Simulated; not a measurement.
# V4Co4Ga4, PBE: a self-consistent calculation at fixed positions

Program: an electronic-structure code (development build), plane waves with its own PAW datasets. The cell is disordered. It was generated, and needn't be a real material.

## Input

Lengths are in Å, energies in eV and positions fractional. Keys for the starting density, mixing and convergence are left out.

```yaml
crystal:
  lattice:
    - [6.454084, -0.283605, -0.332884]
    - [1.36742, 4.798375, -0.142205]
    - [-0.643297, 1.128086, 5.339682]
  atoms:
    - { symbol: V, position: [0.545874, 0.970516, 0.190095] }
    - { symbol: V, position: [0.068288, 0.650415, 0.672674] }
    - { symbol: V, position: [0.329018, 0.95206, 0.555455] }
    - { symbol: V, position: [0.940892, 0.04996, 0.229277] }
    - { symbol: Co, position: [0.382959, 0.395739, 0.354159] }
    - { symbol: Co, position: [0.769596, 0.79769, 0.892831] }
    - { symbol: Co, position: [0.005062, 0.519164, 0.252743] }
    - { symbol: Co, position: [0.021343, 0.184592, 0.808993] }
    - { symbol: Ga, position: [0.723779, 0.137053, 0.549281] }
    - { symbol: Ga, position: [0.613362, 0.489741, 0.097264] }
    - { symbol: Ga, position: [0.235019, 0.783227, 0.058428] }
    - { symbol: Ga, position: [0.452939, 0.29868, 0.785258] }
kpoints:
  mp_grid: { grid: [3, 4, 4], shift: [0.5, 0.5, 0.0] }
magnetization:
  spin_polarized: false
scf:
  occupations: { method: fermi_dirac }
  lower_state_search: "off"
hamiltonian:
  pseudopotentials: { kind: paw }
  xc: pbe
basis:
  ecutwfc: 420
```

## Result

- Free energy: -47281.3617 eV per cell, -3940.1135 eV per atom (its zero depends on the PAW datasets)
- Energy extrapolated to zero smearing: -47281.0996 eV per cell
- Valence electrons: 172
- k-points at the start of the run: 24
- Spin: not polarised

Electrons near each atom are the smooth valence density's integral over a sphere (radii in Å: V 1.40, Co 1.39, Ga 1.40). The spheres may overlap, only waves up to 11 Å⁻¹ are summed, and the values aren't ionic charges.

| Atom | Electrons |
|---|---|
| V 1 | 12.47 |
| V 2 | 12.30 |
| V 3 | 12.15 |
| V 4 | 12.44 |
| Co 5 | 17.27 |
| Co 6 | 16.97 |
| Co 7 | 16.87 |
| Co 8 | 16.79 |
| Ga 9 | 12.78 |
| Ga 10 | 12.73 |
| Ga 11 | 12.79 |
| Ga 12 | 12.61 |

Long-wave Fourier components of the smooth valence density, as its integral over the cell times exp(-iG·r), in electrons:

| h k l | d, Å | Re | Im |
|---|---|---|---|
| 1 0 0 | 6.143 | 5.29 | -0.85 |
| 0 0 1 | 5.315 | 9.41 | -7.46 |
| 0 1 0 | 4.769 | 3.49 | -5.07 |
| 1 0 -1 | 4.532 | 6.67 | 5.08 |
| 1 1 0 | 4.365 | 1.09 | 21.5 |
| 0 1 1 | 3.933 | 1.91 | 33.9 |
| 1 0 1 | 3.649 | 2.02 | 20.9 |
| 1 1 1 | 3.402 | 2.48 | -16.1 |
| 1 -1 0 | 3.363 | -0.30 | 0.03 |
| 1 1 -1 | 3.345 | -1.92 | -13.0 |
| 0 1 -1 | 3.260 | -6.36 | 3.47 |
| 1 -1 -1 | 3.229 | 14.0 | -10.0 |
| 2 0 0 | 3.072 | 19.4 | 4.66 |
| 2 1 0 | 2.962 | -6.99 | -22.3 |

This state isn't known to be the ground state.
